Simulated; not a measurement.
# HgLi2Sb, PBE: a self-consistent calculation at fixed positions

Program: an electronic-structure code (development build), plane waves with its own PAW datasets. The cell is a known structure type with other elements put in, then strained and with its atoms displaced. It was generated, and needn't be a real material.

## Input

Lengths are in Å, energies in eV and positions fractional. Keys for the starting density, mixing and convergence are left out.

```yaml
crystal:
  lattice:
    - [-0.145563, 3.242186, 3.345783]
    - [3.212524, -0.145059, 3.345279]
    - [3.236286, 3.265444, -0.168821]
  atoms:
    - { symbol: Hg, position: [0.743411, 0.859553, 0.617664] }
    - { symbol: Li, position: [0.500971, 0.522459, 0.482316] }
    - { symbol: Sb, position: [0.969517, 0.939406, 0.043065] }
    - { symbol: Li, position: [0.223207, 0.162536, 0.311732] }
kpoints:
  mp_grid: { grid: [5, 5, 5], shift: [0.0, 0.0, 0.5] }
magnetization:
  spin_polarized: false
scf:
  occupations: { method: fermi_dirac }
  lower_state_search: "off"
hamiltonian:
  pseudopotentials: { kind: paw }
  xc: pbe
basis:
  ecutwfc: 420
```

## Result

- Free energy: -20706.4971 eV per cell, -5176.6243 eV per atom (its zero depends on the PAW datasets)
- Energy extrapolated to zero smearing: -20706.4731 eV per cell
- Valence electrons: 41
- k-points at the start of the run: 63
- Spin: not polarised

Electrons near each atom are the smooth valence density's integral over a sphere (radii in Å: Hg 1.40, Li 1.40, Sb 1.40). The spheres may overlap, only waves up to 11 Å⁻¹ are summed, and the values aren't ionic charges.

| Atom | Electrons |
|---|---|
| Hg 1 | 18.95 |
| Li 2 | 2.72 |
| Sb 3 | 13.43 |
| Li 4 | 2.80 |

Long-wave Fourier components of the smooth valence density, as its integral over the cell times exp(-iG·r), in electrons:

| h k l | d, Å | Re | Im |
|---|---|---|---|
| 0 0 1 | 3.944 | -3.61 | 5.02 |
| 1 0 0 | 3.915 | 8.15 | 14.9 |
| 0 1 0 | 3.912 | 18.5 | 14.0 |
| 1 1 1 | 3.692 | 9.89 | -9.12 |
| 1 1 0 | 3.423 | -2.26 | 12.0 |
| 1 0 1 | 3.321 | 0.98 | -10.5 |
| 0 1 1 | 3.292 | -3.75 | -1.25 |
| 0 1 -1 | 2.447 | 8.81 | -4.81 |
| 1 0 -1 | 2.437 | 16.7 | -3.25 |
| 1 -1 0 | 2.385 | 17.4 | 4.85 |
| 2 1 1 | 2.325 | 18.4 | 6.08 |
| 1 2 1 | 2.314 | 16.2 | 0.68 |
| 1 1 2 | 2.294 | 14.9 | 8.19 |
| 1 1 -1 | 2.104 | 12.3 | 5.04 |

This state isn't known to be the ground state.
